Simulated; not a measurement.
# Ni4Dy4Sn4, PBE: a self-consistent calculation at fixed positions

Program: an electronic-structure code (development build), plane waves with its own PAW datasets. The cell is a slab in vacuum. It was generated, and needn't be a real material.

## Input

Lengths are in Å, energies in eV and positions fractional. Keys for the starting density, mixing and convergence are left out.

```yaml
crystal:
  lattice:
    - [4.33377, 0.0, 0.0]
    - [0.21098, -6.952604, 0.0]
    - [0.0, 0.0, 23.52660876]
  atoms:
    - { symbol: Ni, position: [0.235269, 0.224883, 0.52620691] }
    - { symbol: Ni, position: [0.739422, 0.295685, 0.36129304] }
    - { symbol: Ni, position: [0.25981, 0.71798, 0.63870696] }
    - { symbol: Ni, position: [0.728259, 0.819772, 0.46618376] }
    - { symbol: Dy, position: [0.253951, 0.01639, 0.39518471] }
    - { symbol: Dy, position: [0.747714, 0.517599, 0.56509049] }
    - { symbol: Dy, position: [0.277252, 0.496556, 0.43183867] }
    - { symbol: Dy, position: [0.747457, 0.023529, 0.59963928] }
    - { symbol: Sn, position: [0.230053, 0.330813, 0.63684469] }
    - { symbol: Sn, position: [0.765659, 0.219629, 0.46960489] }
    - { symbol: Sn, position: [0.208669, 0.811382, 0.52717853] }
    - { symbol: Sn, position: [0.772472, 0.710495, 0.36226551] }
kpoints:
  mp_grid: { grid: [4, 3, 1], shift: [0.0, 0.5, 0.0] }
magnetization:
  spin_polarized: false
scf:
  occupations: { method: fermi_dirac, width: 0.0744 }
  lower_state_search: "off"
hamiltonian:
  pseudopotentials: { kind: paw }
  xc: pbe
efield:
  axis: 3
  dipole_correction: true
  amplitude: 0.049
basis:
  ecutwfc: 420
```

## Result

- Free energy: -89863.5441 eV per cell, -7488.6287 eV per atom (its zero depends on the PAW datasets)
- Energy extrapolated to zero smearing: -89862.4415 eV per cell
- Valence electrons: 208
- k-points at the start of the run: 7
- Spin: not polarised

Electrons near each atom are the smooth valence density's integral over a sphere (radii in Å: Ni 1.38, Dy 1.40, Sn 1.40). The spheres may overlap, only waves up to 11 Å⁻¹ are summed, and the values aren't ionic charges.

| Atom | Electrons |
|---|---|
| Ni 1 | 17.69 |
| Ni 2 | 17.32 |
| Ni 3 | 17.28 |
| Ni 4 | 17.66 |
| Dy 5 | 17.92 |
| Dy 6 | 17.98 |
| Dy 7 | 17.97 |
| Dy 8 | 17.92 |
| Sn 9 | 12.30 |
| Sn 10 | 12.56 |
| Sn 11 | 12.46 |
| Sn 12 | 12.30 |

Long-wave Fourier components of the smooth valence density, as its integral over the cell times exp(-iG·r), in electrons:

| h k l | d, Å | Re | Im |
|---|---|---|---|
| 0 0 1 | 23.527 | -171 | -2.05 |
| 0 0 2 | 11.763 | 84.3 | 2.91 |
| 0 0 3 | 7.842 | 1.87 | -2.27 |
| 0 1 0 | 6.953 | -0.73 | -3.44 |
| 0 1 1 | 6.668 | -7.63 | 1.24 |
| 0 1 -1 | 6.668 | 5.36 | 5.40 |
| 0 1 2 | 5.985 | 12.0 | -0.03 |
| 0 1 -2 | 5.985 | -2.86 | -5.66 |
| 0 0 4 | 5.882 | -44.5 | 0.75 |
| 0 1 3 | 5.202 | -6.56 | -0.04 |
| 0 1 -3 | 5.202 | -4.52 | 3.85 |
| 0 0 5 | 4.705 | 35.8 | 0.58 |
| 0 1 4 | 4.490 | -6.84 | -0.29 |
| 0 1 -4 | 4.490 | 11.9 | -1.25 |

This state isn't known to be the ground state.
